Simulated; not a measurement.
# Ga4Cl8H4, r2SCAN: a self-consistent calculation at fixed positions

Program: an electronic-structure code (development build), plane waves with its own PAW datasets. The cell is a slab in vacuum. It was generated, and needn't be a real material.

## Input

Lengths are in Å, energies in eV and positions fractional. Keys for the starting density, mixing and convergence are left out.

```yaml
crystal:
  lattice:
    - [9.763538, 0.0, 0.0]
    - [0.435127, -7.044258, 0.0]
    - [0.0, 0.0, 21.41519541]
  atoms:
    - { symbol: Ga, position: [0.420785, 0.942099, 0.49758144] }
    - { symbol: Ga, position: [0.080459, 0.769236, 0.40595897] }
    - { symbol: Ga, position: [0.602074, 0.607898, 0.5851745] }
    - { symbol: Ga, position: [0.917447, 0.3721, 0.425834] }
    - { symbol: Cl, position: [0.428013, 0.828583, 0.40673341] }
    - { symbol: Cl, position: [0.097093, 0.931688, 0.47484822] }
    - { symbol: Cl, position: [0.59247, 0.301176, 0.41850803] }
    - { symbol: Cl, position: [0.950887, 0.601694, 0.60308557] }
    - { symbol: Cl, position: [0.668563, 0.890251, 0.53162429] }
    - { symbol: Cl, position: [0.860412, 0.679395, 0.39691443] }
    - { symbol: Cl, position: [0.387861, 0.667168, 0.55549879] }
    - { symbol: Cl, position: [0.144806, 0.468944, 0.43792639] }
    - { symbol: H, position: [0.378142, 0.147463, 0.52092024] }
    - { symbol: H, position: [0.167409, 0.240117, 0.59840401] }
    - { symbol: H, position: [0.668788, 0.410565, 0.56393027] }
    - { symbol: H, position: [0.88782, 0.306177, 0.49035695] }
kpoints:
  mp_grid: { grid: [2, 3, 1], shift: [0.0, 0.5, 0.0] }
magnetization:
  spin_polarized: false
scf:
  occupations: { method: fermi_dirac, width: 0.0104 }
  lower_state_search: "off"
hamiltonian:
  pseudopotentials: { kind: paw }
  xc: r2scan
efield:
  axis: 3
  dipole_correction: true
basis:
  ecutwfc: 500
```

## Result

- Free energy: -23894.5618 eV per cell, -1493.4101 eV per atom (its zero depends on the PAW datasets)
- Energy extrapolated to zero smearing: -23894.5579 eV per cell
- Valence electrons: 112
- k-points at the start of the run: 4
- Spin: not polarised

Electrons near each atom are the smooth valence density's integral over a sphere (radii in Å: Ga 1.40, Cl 1.28, H 0.66). The spheres may overlap, only waves up to 11 Å⁻¹ are summed, and the values aren't ionic charges.

| Atom | Electrons |
|---|---|
| Ga 1 | 12.22 |
| Ga 2 | 12.61 |
| Ga 3 | 11.94 |
| Ga 4 | 11.96 |
| Cl 5 | 6.27 |
| Cl 6 | 6.47 |
| Cl 7 | 6.09 |
| Cl 8 | 6.05 |
| Cl 9 | 6.17 |
| Cl 10 | 6.25 |
| Cl 11 | 6.27 |
| Cl 12 | 6.24 |
| H 13 | 0.64 |
| H 14 | 0.43 |
| H 15 | 0.61 |
| H 16 | 0.66 |

Long-wave Fourier components of the smooth valence density, as its integral over the cell times exp(-iG·r), in electrons:

| h k l | d, Å | Re | Im |
|---|---|---|---|
| 0 0 1 | 21.415 | -99.0 | -12.7 |
| 0 0 2 | 10.708 | 65.3 | 20.9 |
| 1 0 0 | 9.745 | 1.15 | 1.97 |
| 1 0 1 | 8.870 | -3.30 | -13.0 |
| 1 0 -1 | 8.870 | 5.22 | 11.8 |
| 1 0 2 | 7.207 | 1.25 | 19.2 |
| 1 0 -2 | 7.207 | -13.5 | -25.1 |
| 0 0 3 | 7.138 | -23.6 | -22.0 |
| 0 1 0 | 7.044 | -10.9 | 31.1 |
| 0 1 1 | 6.691 | 5.43 | -29.4 |
| 0 1 -1 | 6.691 | 8.70 | -23.7 |
| 0 1 2 | 5.885 | 6.99 | 19.2 |
| 0 1 -2 | 5.885 | -1.22 | 10.8 |
| 1 1 0 | 5.884 | -6.86 | -18.6 |

This state isn't known to be the ground state.
